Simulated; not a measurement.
# Cr4S8Cd2, PBE: a self-consistent calculation at fixed positions

Program: an electronic-structure code (development build), plane waves with its own PAW datasets. The cell is strained, with displaced atoms. It was generated, and needn't be a real material.

## Input

Lengths are in Å, energies in eV and positions fractional. Keys for the starting density, mixing and convergence are left out.

```yaml
crystal:
  lattice:
    - [0.000164, 5.0191, 5.018175]
    - [5.014135, 0.003245, 5.015094]
    - [5.014673, 5.016557, 0.002707]
  atoms:
    - { symbol: Cr, position: [0.623306, 0.616597, 0.614987] }
    - { symbol: Cr, position: [0.142854, 0.61697, 0.629721] }
    - { symbol: Cr, position: [0.617725, 0.642971, 0.114731] }
    - { symbol: Cr, position: [0.620846, 0.115877, 0.619095] }
    - { symbol: S, position: [0.405953, 0.385432, 0.396067] }
    - { symbol: S, position: [0.41169, 0.853488, 0.874672] }
    - { symbol: S, position: [0.373883, 0.400954, 0.832446] }
    - { symbol: S, position: [0.852274, 0.424471, 0.847169] }
    - { symbol: S, position: [0.856422, 0.395153, 0.375226] }
    - { symbol: S, position: [0.876529, 0.840074, 0.861235] }
    - { symbol: S, position: [0.380951, 0.828229, 0.384873] }
    - { symbol: S, position: [0.863668, 0.862357, 0.427902] }
    - { symbol: Cd, position: [0.005095, 0.995477, 0.996079] }
    - { symbol: Cd, position: [0.241405, 0.258968, 0.241413] }
kpoints:
  mp_grid: { grid: [3, 3, 3], shift: [0.0, 0.0, 0.0] }
magnetization:
  spin_polarized: false
scf:
  occupations: { method: fermi_dirac }
  lower_state_search: "off"
hamiltonian:
  pseudopotentials: { kind: paw }
  xc: pbe
basis:
  ecutwfc: 420
```

## Result

- Free energy: -37240.6958 eV per cell, -2660.0497 eV per atom (its zero depends on the PAW datasets)
- Energy extrapolated to zero smearing: -37240.3076 eV per cell
- Valence electrons: 144
- k-points at the start of the run: 14
- Spin: not polarised

Electrons near each atom are the smooth valence density's integral over a sphere (radii in Å: Cr 1.40, S 1.32, Cd 1.40). The spheres may overlap, only waves up to 11 Å⁻¹ are summed, and the values aren't ionic charges.

| Atom | Electrons |
|---|---|
| Cr 1 | 13.56 |
| Cr 2 | 13.86 |
| Cr 3 | 13.68 |
| Cr 4 | 13.56 |
| S 5 | 5.52 |
| S 6 | 5.54 |
| S 7 | 5.59 |
| S 8 | 5.44 |
| S 9 | 5.53 |
| S 10 | 5.51 |
| S 11 | 5.54 |
| S 12 | 5.47 |
| Cd 13 | 18.94 |
| Cd 14 | 19.03 |

Long-wave Fourier components of the smooth valence density, as its integral over the cell times exp(-iG·r), in electrons:

| h k l | d, Å | Re | Im |
|---|---|---|---|
| 1 1 1 | 5.793 | -5.83 | -2.67 |
| 1 0 0 | 5.793 | -3.09 | 0.35 |
| 0 0 1 | 5.789 | -2.42 | 3.80 |
| 0 1 0 | 5.788 | -4.89 | 5.51 |
| 1 0 1 | 5.016 | 1.79 | -2.09 |
| 1 1 0 | 5.015 | -0.14 | -0.17 |
| 0 1 1 | 5.014 | 0.30 | 0.90 |
| 2 1 1 | 3.549 | 30.4 | 6.77 |
| 1 1 2 | 3.547 | 30.7 | 1.57 |
| 1 0 -1 | 3.546 | 30.0 | -1.09 |
| 1 -1 0 | 3.546 | 30.1 | 3.30 |
| 1 2 1 | 3.546 | 31.1 | -6.25 |
| 0 1 -1 | 3.545 | 30.7 | 1.95 |
| 2 1 2 | 3.026 | 26.9 | -26.5 |

This state isn't known to be the ground state.
